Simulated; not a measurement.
# Si2Er2Al, PBE: a self-consistent calculation at fixed positions

Program: an electronic-structure code (development build), plane waves with its own PAW datasets. The cell is strained, with displaced atoms. It was generated, and needn't be a real material.

## Input

Lengths are in Å, energies in eV and positions fractional. Keys for the starting density, mixing and convergence are left out.

```yaml
crystal:
  lattice:
    - [-0.000386, 0.000547, 4.010368]
    - [4.263887, -2.858275, 2.004384]
    - [4.264964, 2.859304, -2.005204]
  atoms:
    - { symbol: Si, position: [0.686941, 0.769643, 0.24901] }
    - { symbol: Si, position: [0.196986, 0.287782, 0.659838] }
    - { symbol: Er, position: [0.515756, 0.67627, 0.757542] }
    - { symbol: Er, position: [0.534528, 0.278968, 0.277386] }
    - { symbol: Al, position: [0.080488, 0.965898, 0.9891] }
kpoints:
  mp_grid: { grid: [6, 4, 4], shift: [0.0, 0.0, 0.0] }
magnetization:
  spin_polarized: false
scf:
  occupations: { method: fermi_dirac }
  lower_state_search: "off"
hamiltonian:
  pseudopotentials: { kind: paw }
  xc: pbe
basis:
  ecutwfc: 420
```

## Result

- Free energy: -25982.0206 eV per cell, -5196.4041 eV per atom (its zero depends on the PAW datasets)
- Energy extrapolated to zero smearing: -25981.4925 eV per cell
- Valence electrons: 55
- k-points at the start of the run: 52
- Spin: not polarised

Electrons near each atom are the smooth valence density's integral over a sphere (radii in Å: Si 1.40, Er 1.40, Al 1.40). The spheres may overlap, only waves up to 11 Å⁻¹ are summed, and the values aren't ionic charges.

| Atom | Electrons |
|---|---|
| Si 1 | 3.72 |
| Si 2 | 3.40 |
| Er 3 | 20.13 |
| Er 4 | 20.14 |
| Al 5 | 2.52 |

Long-wave Fourier components of the smooth valence density, as its integral over the cell times exp(-iG·r), in electrons:

| h k l | d, Å | Re | Im |
|---|---|---|---|
| 0 0 1 | 4.750 | -1.96 | -0.04 |
| 0 1 0 | 4.749 | -10.1 | -1.18 |
| 0 1 1 | 4.264 | -26.8 | -0.14 |
| 1 0 -1 | 3.630 | -2.40 | -0.93 |
| 1 1 0 | 3.629 | 9.66 | -1.19 |
| 1 0 0 | 3.284 | -29.8 | 4.38 |
| 1 1 -1 | 3.283 | -27.3 | -3.14 |
| 0 1 -1 | 2.859 | 25.1 | 7.82 |
| 1 -1 -1 | 2.602 | 24.2 | -4.92 |
| 1 1 1 | 2.602 | 23.9 | -2.95 |
| 1 0 -2 | 2.602 | 27.0 | 1.25 |
| 1 2 0 | 2.601 | 20.2 | 2.39 |
| 0 1 2 | 2.546 | 10.9 | -1.06 |
| 0 2 1 | 2.545 | 16.8 | 2.93 |

This state isn't known to be the ground state.
